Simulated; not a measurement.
# BaTiO3, PBE0: a self-consistent calculation at fixed positions

Program: an electronic-structure code (development build), plane waves with its own PAW datasets. The cell matches entry 1507757 of the Crystallography Open Database, at 1.017 times its volume per atom.

## Input

Lengths are in Å, energies in eV and positions fractional. Keys for the starting density, mixing and convergence are left out.

```yaml
crystal:
  lattice:
    - [4.02941038, 0.0, 0.0]
    - [0.0, 4.02941038, 0.0]
    - [0.0, 0.0, 4.02941038]
  atoms:
    - { symbol: Ba, position: [0.5, 0.5, 0.5] }
    - { symbol: Ti, position: [0.0, 0.0, 0.0] }
    - { symbol: O, position: [0.5, 0.0, 0.0] }
    - { symbol: O, position: [0.0, 0.5, 0.0] }
    - { symbol: O, position: [0.0, 0.0, 0.5] }
kpoints:
  mp_grid: { grid: [2, 2, 2], shift: [0, 0, 0] }
magnetization:
  spin_polarized: false
scf:
  occupations: { method: fermi_dirac }
hamiltonian:
  pseudopotentials: { kind: paw }
  xc: pbe0
basis:
  ecutwfc: 420
```

## Result

The hybrid ran on the mesh above. Its free energy and density were then corrected to a 5×5×5 mesh, by adding the change that a PBE run showed between the two meshes.

- Free energy: -10162.9485 eV per cell, -2032.5897 eV per atom (its zero depends on the PAW datasets)
- Valence electrons: 40
- k-points at the start of the run: 4
- Spin: not polarised

Electrons near each atom are the smooth valence density's integral over a sphere (radii in Å: Ba 1.40, Ti 1.40, O 0.95). The spheres may overlap, only waves up to 11 Å⁻¹ are summed, and the values aren't ionic charges.

| Atom | Electrons |
|---|---|
| Ba 1 | 7.42 |
| Ti 2 | 11.47 |
| O 3 | 5.73 |
| O 4 | 5.73 |
| O 5 | 5.73 |

Long-wave Fourier components of the smooth valence density, as its integral over the cell times exp(-iG·r), in electrons:

| h k l | d, Å | Re | Im |
|---|---|---|---|
| 0 0 1 | 4.029 | 8.47 | 0.00 |
| 0 1 0 | 4.029 | 8.47 | 0.00 |
| 1 0 0 | 4.029 | 8.47 | 0.00 |
| 0 1 1 | 2.849 | 5.47 | 0.00 |
| 0 1 -1 | 2.849 | 5.47 | 0.00 |
| 1 0 1 | 2.849 | 5.47 | 0.00 |
| 1 0 -1 | 2.849 | 5.47 | 0.00 |
| 1 1 0 | 2.849 | 5.47 | 0.00 |
| 1 -1 0 | 2.849 | 5.47 | 0.00 |
| 1 1 1 | 2.326 | -7.23 | 0.00 |
| 1 1 -1 | 2.326 | -7.23 | 0.00 |
| 1 -1 1 | 2.326 | -7.23 | 0.00 |
| 1 -1 -1 | 2.326 | -7.23 | 0.00 |
| 0 0 2 | 2.015 | 14.9 | 0.00 |

This state isn't known to be the ground state.
